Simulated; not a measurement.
# ClLuO4Bi2, r2SCANh: a self-consistent calculation at fixed positions

Program: an electronic-structure code (development build), plane waves with its own PAW datasets. The cell is strained, with displaced atoms. It was generated, and needn't be a real material.

## Input

Lengths are in Å, energies in eV and positions fractional. Keys for the starting density, mixing and convergence are left out.

```yaml
crystal:
  lattice:
    - [3.756089, -0.006515, 0.062305]
    - [-0.006515, 3.70418, 0.037895]
    - [0.144322, 0.08778, 8.69297]
  atoms:
    - { symbol: Cl, position: [0.002226, 0.02622, 0.508493] }
    - { symbol: Lu, position: [0.994021, 0.013882, 0.003557] }
    - { symbol: O, position: [0.525378, 0.005057, 0.846781] }
    - { symbol: O, position: [0.993599, 0.510665, 0.83366] }
    - { symbol: O, position: [0.50877, 0.008787, 0.153373] }
    - { symbol: O, position: [0.004322, 0.508204, 0.155734] }
    - { symbol: Bi, position: [0.512466, 0.519238, 0.722758] }
    - { symbol: Bi, position: [0.483218, 0.500275, 0.28125] }
kpoints:
  mp_grid: { grid: [3, 3, 1], shift: [0, 0, 0] }
magnetization:
  spin_polarized: false
scf:
  occupations: { method: methfessel_paxton, width: 0.1399 }
hamiltonian:
  pseudopotentials: { kind: paw }
  xc: r2scanh
basis:
  ecutwfc: 500
```

## Result

The hybrid ran on the mesh above. Its free energy and density were then corrected to a 5×5×2 mesh, by adding the change that an r2SCAN run showed between the two meshes.

- Free energy: -42925.6555 eV per cell, -5365.7069 eV per atom (its zero depends on the PAW datasets)
- Valence electrons: 86
- k-points at the start of the run: 5
- Spin: not polarised

Electrons near each atom are the smooth valence density's integral over a sphere (radii in Å: Cl 1.28, Lu 1.40, O 0.95, Bi 1.40). The spheres may overlap, only waves up to 11 Å⁻¹ are summed, and the values aren't ionic charges.

| Atom | Electrons |
|---|---|
| Cl 1 | 6.25 |
| Lu 2 | 23.04 |
| O 3 | 5.83 |
| O 4 | 5.84 |
| O 5 | 5.83 |
| O 6 | 5.82 |
| Bi 7 | 12.96 |
| Bi 8 | 12.85 |

Long-wave Fourier components of the smooth valence density, as its integral over the cell times exp(-iG·r), in electrons:

| h k l | d, Å | Re | Im |
|---|---|---|---|
| 0 0 1 | 8.688 | 24.9 | 0.12 |
| 0 0 2 | 4.344 | -2.59 | -1.28 |
| 1 0 0 | 3.755 | 4.92 | 1.55 |
| 0 1 0 | 3.704 | 4.74 | -1.10 |
| 1 0 1 | 3.489 | 15.2 | 1.41 |
| 0 1 1 | 3.432 | 16.9 | -1.41 |
| 1 0 -1 | 3.405 | 19.5 | 1.47 |
| 0 1 -1 | 3.382 | 19.2 | -0.69 |
| 0 0 3 | 2.896 | 4.06 | -1.77 |
| 1 0 2 | 2.889 | 33.1 | -1.27 |
| 0 1 2 | 2.847 | 34.4 | -4.10 |
| 1 0 -2 | 2.795 | 32.5 | 1.97 |
| 0 1 -2 | 2.790 | 33.7 | -1.75 |
| 1 -1 0 | 2.642 | 15.6 | 3.43 |

This state isn't known to be the ground state.
